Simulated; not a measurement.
# SnNbCl3, HSE06: a self-consistent calculation at fixed positions

Program: an electronic-structure code (development build), plane waves with its own PAW datasets. The cell is a known structure type with other elements put in, at an estimated volume. It was generated, and needn't be a real material.

## Input

Lengths are in Å, energies in eV and positions fractional. Keys for the starting density, mixing and convergence are left out.

```yaml
crystal:
  lattice:
    - [5.23249, 0.0, 0.0]
    - [0.0, 5.23249, 0.0]
    - [0.0, 0.0, 5.23249]
  atoms:
    - { symbol: Sn, position: [0.5, 0.5, 0.5] }
    - { symbol: Nb, position: [0.0, 0.0, 0.0] }
    - { symbol: Cl, position: [0.5, 0.5, 0.0] }
    - { symbol: Cl, position: [0.0, 0.5, 0.5] }
    - { symbol: Cl, position: [0.5, 0.0, 0.5] }
kpoints:
  mp_grid: { grid: [2, 2, 2], shift: [0, 0, 0] }
magnetization:
  spin_polarized: false
scf:
  occupations: { method: gaussian, width: 0.0642 }
hamiltonian:
  pseudopotentials: { kind: paw }
  xc: hse06
basis:
  ecutwfc: 420
```

## Result

The hybrid ran on the mesh above. Its free energy and density were then corrected to a 4×4×4 mesh, by adding the change that a PBE run showed between the two meshes.

- Free energy: -13818.4823 eV per cell, -2763.6965 eV per atom (its zero depends on the PAW datasets)
- Valence electrons: 48
- k-points at the start of the run: 4
- Spin: not polarised

Electrons near each atom are the smooth valence density's integral over a sphere (radii in Å: Sn 1.40, Nb 1.40, Cl 1.28). The spheres may overlap, only waves up to 11 Å⁻¹ are summed, and the values aren't ionic charges.

| Atom | Electrons |
|---|---|
| Sn 1 | 12.17 |
| Nb 2 | 10.95 |
| Cl 3 | 6.25 |
| Cl 4 | 6.25 |
| Cl 5 | 6.25 |

Long-wave Fourier components of the smooth valence density, as its integral over the cell times exp(-iG·r), in electrons:

| h k l | d, Å | Re | Im |
|---|---|---|---|
| 0 0 1 | 5.232 | -6.82 | 0.00 |
| 0 1 0 | 5.232 | -6.82 | 0.00 |
| 1 0 0 | 5.232 | -6.82 | 0.00 |
| 0 1 1 | 3.700 | 13.1 | 0.00 |
| 0 1 -1 | 3.700 | 13.1 | 0.00 |
| 1 0 1 | 3.700 | 13.1 | 0.00 |
| 1 0 -1 | 3.700 | 13.1 | 0.00 |
| 1 1 0 | 3.700 | 13.1 | 0.00 |
| 1 -1 0 | 3.700 | 13.1 | 0.00 |
| 1 1 1 | 3.021 | 9.45 | 0.00 |
| 1 1 -1 | 3.021 | 9.45 | 0.00 |
| 1 -1 1 | 3.021 | 9.45 | 0.00 |
| 1 -1 -1 | 3.021 | 9.45 | 0.00 |
| 0 0 2 | 2.616 | 21.4 | 0.00 |

This state isn't known to be the ground state.
